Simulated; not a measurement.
# Pb2Tl4Zr2S7, a composed functional: a self-consistent calculation at fixed positions

Program: an electronic-structure code (development build), plane waves with its own PAW datasets. The cell is a crystal's, with a point defect. It was generated, and needn't be a real material.

## Input

Lengths are in Å, energies in eV and positions fractional. Keys for the starting density, mixing and convergence are left out.

```yaml
crystal:
  lattice:
    - [0.045245, 8.204899, 0.02061]
    - [7.960524, -4.059884, 0.027529]
    - [2.250192, -0.003844, -6.337514]
  atoms:
    - { symbol: Pb, position: [0.621598, 0.994901, 0.720073] }
    - { symbol: Pb, position: [0.328036, 0.995571, 0.294602] }
    - { symbol: Tl, position: [0.624665, 0.479495, 0.770161] }
    - { symbol: Tl, position: [0.145175, 0.530295, 0.718007] }
    - { symbol: Tl, position: [0.439551, 0.540625, 0.249256] }
    - { symbol: Tl, position: [0.850821, 0.483152, 0.303136] }
    - { symbol: Zr, position: [0.183496, 0.04114, 0.744601] }
    - { symbol: Zr, position: [0.903835, 0.01393, 0.232171] }
    - { symbol: S, position: [0.231654, 0.238864, 0.002076] }
    - { symbol: S, position: [0.015357, 0.761283, 0.477068] }
    - { symbol: S, position: [0.790734, 0.770539, 0.005173] }
    - { symbol: S, position: [0.014977, 0.210855, 0.486043] }
    - { symbol: S, position: [0.27144, 0.798324, 0.943159] }
    - { symbol: S, position: [0.511697, 0.804886, 0.490439] }
    - { symbol: S, position: [0.769408, 0.263548, 0.039936] }
kpoints:
  mp_grid: { grid: [3, 3, 3], shift: [0.0, 0.5, 0.5] }
magnetization:
  spin_polarized: false
scf:
  occupations: { method: gaussian, width: 0.1785 }
  lower_state_search: "off"
hamiltonian:
  pseudopotentials: { kind: paw }
  xc: { exchange: r2scan, correlation: pbe }
basis:
  ecutwfc: 500
```

## Result

- Free energy: -84404.7190 eV per cell, -5626.9813 eV per atom (its zero depends on the PAW datasets)
- Energy extrapolated to zero smearing: -84404.6890 eV per cell
- Valence electrons: 146
- k-points at the start of the run: 14
- Spin: not polarised

Electrons near each atom are the smooth valence density's integral over a sphere (radii in Å: Pb 1.40, Tl 1.40, Zr 1.40, S 1.32). The spheres may overlap, only waves up to 11 Å⁻¹ are summed, and the values aren't ionic charges.

| Atom | Electrons |
|---|---|
| Pb 1 | 11.92 |
| Pb 2 | 11.99 |
| Tl 3 | 11.16 |
| Tl 4 | 11.20 |
| Tl 5 | 11.15 |
| Tl 6 | 11.17 |
| Zr 7 | 9.64 |
| Zr 8 | 9.57 |
| S 9 | 5.34 |
| S 10 | 5.39 |
| S 11 | 5.25 |
| S 12 | 5.30 |
| S 13 | 5.32 |
| S 14 | 5.37 |
| S 15 | 5.22 |

Long-wave Fourier components of the smooth valence density, as its integral over the cell times exp(-iG·r), in electrons:

| h k l | d, Å | Re | Im |
|---|---|---|---|
| 0 1 0 | 7.535 | 5.44 | 4.43 |
| 1 0 0 | 7.242 | 0.15 | -2.59 |
| 1 -1 0 | 7.170 | -0.43 | -2.82 |
| 0 0 1 | 6.348 | -4.41 | -0.58 |
| 0 1 1 | 5.911 | -1.36 | -5.59 |
| 1 0 1 | 5.187 | 0.59 | -2.32 |
| 1 -1 -1 | 5.187 | 12.0 | 4.28 |
| 1 0 -1 | 4.446 | -6.48 | 6.74 |
| 1 -1 1 | 4.413 | 3.97 | -9.34 |
| 1 1 0 | 4.307 | 3.54 | -16.1 |
| 1 -2 0 | 4.262 | -1.27 | 5.62 |
| 0 1 -1 | 4.217 | -1.55 | -4.37 |
| 1 1 1 | 4.145 | -5.02 | -5.17 |
| 1 -2 -1 | 4.118 | 12.6 | -4.74 |

This state isn't known to be the ground state.
